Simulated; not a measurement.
# In3CsO10Sr2, a composed functional: a self-consistent calculation at fixed positions

Program: an electronic-structure code (development build), plane waves with its own PAW datasets. The cell is a known structure type with other elements put in, then strained and with its atoms displaced. It was generated, and needn't be a real material.

## Input

Lengths are in Å, energies in eV and positions fractional. Keys for the starting density, mixing and convergence are left out.

```yaml
crystal:
  lattice:
    - [4.087864, -0.048721, 0.046032]
    - [-0.048721, 4.090841, 0.070815]
    - [0.181575, 0.279332, 16.128392]
  atoms:
    - { symbol: In, position: [0.000931, 0.989265, 0.282137] }
    - { symbol: In, position: [0.010578, 0.003312, 0.718086] }
    - { symbol: Cs, position: [0.512683, 0.499105, 0.497] }
    - { symbol: In, position: [0.993897, 0.001084, 0.998779] }
    - { symbol: O, position: [0.007265, 0.989056, 0.129831] }
    - { symbol: O, position: [0.003434, 0.005155, 0.872883] }
    - { symbol: O, position: [0.979489, 0.504595, 0.996699] }
    - { symbol: O, position: [0.50753, 0.002454, 0.999419] }
    - { symbol: Sr, position: [0.515895, 0.502949, 0.146477] }
    - { symbol: Sr, position: [0.495194, 0.491991, 0.856422] }
    - { symbol: O, position: [0.997706, 0.004781, 0.389575] }
    - { symbol: O, position: [0.989999, 0.002834, 0.611] }
    - { symbol: O, position: [0.005656, 0.484614, 0.26138] }
    - { symbol: O, position: [0.47647, 0.000714, 0.257115] }
    - { symbol: O, position: [0.997513, 0.474516, 0.740514] }
    - { symbol: O, position: [0.494439, 0.978814, 0.742712] }
kpoints:
  mp_grid: { grid: [5, 5, 2], shift: [0.0, 0.0, 0.0] }
magnetization:
  spin_polarized: false
scf:
  occupations: { method: fermi_dirac, width: 0.0288 }
  lower_state_search: "off"
hamiltonian:
  pseudopotentials: { kind: paw }
  xc: { exchange: r2scan, correlation: pbe }
basis:
  ecutwfc: 500
```

## Result

- Free energy: -35306.4219 eV per cell, -2206.6514 eV per atom (its zero depends on the PAW datasets)
- Energy extrapolated to zero smearing: -35306.3821 eV per cell
- Valence electrons: 128
- k-points at the start of the run: 26
- Spin: not polarised

Electrons near each atom are the smooth valence density's integral over a sphere (radii in Å: In 1.40, Cs 1.40, O 0.95, Sr 1.40). The spheres may overlap, only waves up to 11 Å⁻¹ are summed, and the values aren't ionic charges.

| Atom | Electrons |
|---|---|
| In 1 | 12.38 |
| In 2 | 12.39 |
| Cs 3 | 6.68 |
| In 4 | 12.07 |
| O 5 | 5.55 |
| O 6 | 5.57 |
| O 7 | 5.64 |
| O 8 | 5.65 |
| Sr 9 | 7.95 |
| Sr 10 | 7.94 |
| O 11 | 5.66 |
| O 12 | 5.66 |
| O 13 | 5.61 |
| O 14 | 5.63 |
| O 15 | 5.61 |
| O 16 | 5.61 |

Long-wave Fourier components of the smooth valence density, as its integral over the cell times exp(-iG·r), in electrons:

| h k l | d, Å | Re | Im |
|---|---|---|---|
| 0 0 1 | 16.118 | 20.5 | -0.07 |
| 0 0 2 | 8.059 | -16.6 | 0.98 |
| 0 0 3 | 5.373 | 14.8 | 0.81 |
| 0 1 0 | 4.088 | 31.4 | -0.53 |
| 1 0 0 | 4.086 | 31.4 | 0.42 |
| 0 0 4 | 4.029 | 26.2 | 1.72 |
| 0 1 1 | 3.996 | 3.11 | 0.31 |
| 1 0 1 | 3.983 | 1.63 | 0.95 |
| 1 0 -1 | 3.939 | 1.51 | 0.60 |
| 0 1 -1 | 3.930 | 0.95 | 0.10 |
| 0 1 2 | 3.699 | -6.58 | -0.13 |
| 1 0 2 | 3.679 | -6.52 | 3.36 |
| 1 0 -2 | 3.611 | -7.74 | 2.84 |
| 0 1 -2 | 3.595 | -7.79 | 0.56 |

This state isn't known to be the ground state.
